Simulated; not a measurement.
# Si2Ag2Sr, r2SCAN: a self-consistent calculation at fixed positions

Program: an electronic-structure code (development build), plane waves with its own PAW datasets. The cell is strained, with displaced atoms. It was generated, and needn't be a real material.

## Input

Lengths are in Å, energies in eV and positions fractional. Keys for the starting density, mixing and convergence are left out.

```yaml
crystal:
  lattice:
    - [-0.058852, 4.297298, -0.073369]
    - [4.309004, -0.058852, 0.013758]
    - [2.108617, 2.206998, -5.233401]
  atoms:
    - { symbol: Si, position: [0.339011, 0.391744, 0.245716] }
    - { symbol: Si, position: [0.605107, 0.587396, 0.724863] }
    - { symbol: Ag, position: [0.793594, 0.272386, 0.476882] }
    - { symbol: Ag, position: [0.302486, 0.780359, 0.494203] }
    - { symbol: Sr, position: [0.987024, 0.037785, 0.977169] }
kpoints:
  mp_grid: { grid: [5, 5, 4], shift: [0.0, 0.0, 0.0] }
magnetization:
  spin_polarized: false
scf:
  occupations: { method: fermi_dirac }
  lower_state_search: "off"
hamiltonian:
  pseudopotentials: { kind: paw }
  xc: r2scan
basis:
  ecutwfc: 500
```

## Result

- Free energy: -20041.0022 eV per cell, -4008.2004 eV per atom (its zero depends on the PAW datasets)
- Energy extrapolated to zero smearing: -20040.9697 eV per cell
- Valence electrons: 56
- k-points at the start of the run: 51
- Spin: not polarised

Electrons near each atom are the smooth valence density's integral over a sphere (radii in Å: Si 1.40, Ag 1.40, Sr 1.40). The spheres may overlap, only waves up to 11 Å⁻¹ are summed, and the values aren't ionic charges.

| Atom | Electrons |
|---|---|
| Si 1 | 3.61 |
| Si 2 | 3.64 |
| Ag 3 | 18.52 |
| Ag 4 | 18.43 |
| Sr 5 | 8.10 |

Long-wave Fourier components of the smooth valence density, as its integral over the cell times exp(-iG·r), in electrons:

| h k l | d, Å | Re | Im |
|---|---|---|---|
| 0 0 1 | 5.201 | -25.6 | -1.94 |
| 1 0 1 | 4.018 | 5.74 | 0.14 |
| 0 1 0 | 3.988 | 3.46 | -1.79 |
| 0 1 1 | 3.972 | 1.71 | -0.74 |
| 1 0 0 | 3.923 | 2.70 | 0.28 |
| 1 -1 0 | 3.083 | -18.8 | 5.27 |
| 1 1 1 | 3.001 | -16.8 | 9.96 |
| 1 0 2 | 2.744 | 1.76 | 2.32 |
| 0 1 -1 | 2.709 | 5.36 | -1.69 |
| 0 1 2 | 2.694 | 8.36 | 0.59 |
| 1 -1 1 | 2.686 | 26.8 | 0.73 |
| 1 0 -1 | 2.654 | 4.40 | 0.13 |
| 1 1 2 | 2.622 | 24.9 | -6.00 |
| 1 -1 -1 | 2.620 | 25.4 | -4.44 |

This state isn't known to be the ground state.
